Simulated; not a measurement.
# VBa11O12, r2SCAN: a self-consistent calculation at fixed positions

Program: an electronic-structure code (development build), plane waves with its own PAW datasets. The cell is a crystal's, with a point defect. It was generated, and needn't be a real material.

## Input

Lengths are in Å, energies in eV and positions fractional. Keys for the starting density, mixing and convergence are left out.

```yaml
crystal:
  lattice:
    - [0.0, 5.5210555, 5.5210555]
    - [5.5210555, 0.0, 5.5210555]
    - [8.28158325, 8.28158325, 0.0]
  atoms:
    - { symbol: V, position: [0.0, 0.0, 0.0], spin: 3.0 }
    - { symbol: Ba, position: [0.0, 0.0, 0.333333333] }
    - { symbol: Ba, position: [0.0, 0.0, 0.666666667] }
    - { symbol: Ba, position: [0.0, 0.5, 0.0] }
    - { symbol: Ba, position: [0.0, 0.5, 0.333333333] }
    - { symbol: Ba, position: [0.0, 0.5, 0.666666667] }
    - { symbol: Ba, position: [0.5, 0.0, 0.0] }
    - { symbol: Ba, position: [0.5, 0.0, 0.333333333] }
    - { symbol: Ba, position: [0.5, 0.0, 0.666666667] }
    - { symbol: Ba, position: [0.5, 0.5, 0.0] }
    - { symbol: Ba, position: [0.5, 0.5, 0.333333333] }
    - { symbol: Ba, position: [0.5, 0.5, 0.666666667] }
    - { symbol: O, position: [0.25, 0.25, 0.166666667] }
    - { symbol: O, position: [0.25, 0.25, 0.5] }
    - { symbol: O, position: [0.254405355, 0.254405355, 0.83039643] }
    - { symbol: O, position: [0.254405355, 0.745594645, 0.16960357] }
    - { symbol: O, position: [0.25, 0.75, 0.5] }
    - { symbol: O, position: [0.254405355, 0.745594645, 0.83039643] }
    - { symbol: O, position: [0.745594645, 0.254405355, 0.16960357] }
    - { symbol: O, position: [0.75, 0.25, 0.5] }
    - { symbol: O, position: [0.745594645, 0.254405355, 0.83039643] }
    - { symbol: O, position: [0.745594645, 0.745594645, 0.16960357] }
    - { symbol: O, position: [0.75, 0.75, 0.5] }
    - { symbol: O, position: [0.75, 0.75, 0.833333333] }
kpoints:
  mp_grid: { grid: [3, 3, 2], shift: [0.5, 0.5, 0.0] }
magnetization:
  spin_polarized: true
scf:
  occupations: { method: gaussian, width: 0.0247 }
hamiltonian:
  pseudopotentials: { kind: paw }
  xc: r2scan
basis:
  ecutwfc: 500
```

## Result

- Free energy: -75379.6830 eV per cell, -3140.8201 eV per atom (its zero depends on the PAW datasets)
- Energy extrapolated to zero smearing: -75379.6830 eV per cell
- Valence electrons: 195
- k-points at the start of the run: 8
- Spin: collinear
- Total spin moment of the cell: about 3.0 μB

Electrons near each atom are the smooth valence density's integral over a sphere (radii in Å: V 1.40, Ba 1.40, O 0.95). The spheres may overlap, only waves up to 11 Å⁻¹ are summed, and the values aren't ionic charges. The spin moments are the program's own, from other spheres that don't overlap.

| Atom | Electrons | Spin moment, μB |
|---|---|---|
| V 1 | 11.35 | 2.75 |
| Ba 2 | 7.41 | 0.00 |
| Ba 3 | 7.41 | 0.00 |
| Ba 4 | 7.41 | 0.00 |
| Ba 5 | 7.41 | 0.00 |
| Ba 6 | 7.41 | 0.00 |
| Ba 7 | 7.41 | 0.00 |
| Ba 8 | 7.41 | 0.00 |
| Ba 9 | 7.41 | 0.00 |
| Ba 10 | 7.41 | 0.00 |
| Ba 11 | 7.42 | 0.00 |
| Ba 12 | 7.42 | 0.00 |
| O 13 | 5.62 | 0.00 |
| O 14 | 5.62 | 0.00 |
| O 15 | 5.58 | -0.03 |
| O 16 | 5.58 | -0.03 |
| O 17 | 5.62 | 0.00 |
| O 18 | 5.58 | -0.03 |
| O 19 | 5.58 | -0.03 |
| O 20 | 5.62 | 0.00 |
| O 21 | 5.58 | -0.03 |
| O 22 | 5.58 | -0.03 |
| O 23 | 5.62 | 0.00 |
| O 24 | 5.62 | 0.00 |

Long-wave Fourier components of the smooth valence density, as its integral over the cell times exp(-iG·r), in electrons:

| h k l | d, Å | Re | Im |
|---|---|---|---|
| 0 0 1 | 9.563 | 2.84 | 0.00 |
| 1 1 1 | 6.762 | 3.01 | 0.00 |
| 0 1 0 | 6.375 | 2.88 | 0.00 |
| 1 0 0 | 6.375 | 2.88 | 0.00 |
| 0 1 1 | 6.375 | 3.42 | 0.00 |
| 1 0 1 | 6.375 | 3.42 | 0.00 |
| 1 1 0 | 5.521 | 3.95 | 0.00 |
| 1 1 2 | 5.521 | 3.14 | 0.00 |
| 0 0 2 | 4.781 | 3.25 | 0.00 |
| 0 1 2 | 4.639 | 4.44 | 0.00 |
| 0 1 -1 | 4.639 | 3.76 | 0.00 |
| 1 0 2 | 4.639 | 4.44 | 0.00 |
| 1 0 -1 | 4.639 | 3.76 | 0.00 |
| 1 1 3 | 3.904 | 4.57 | 0.00 |

This state isn't known to be the ground state.
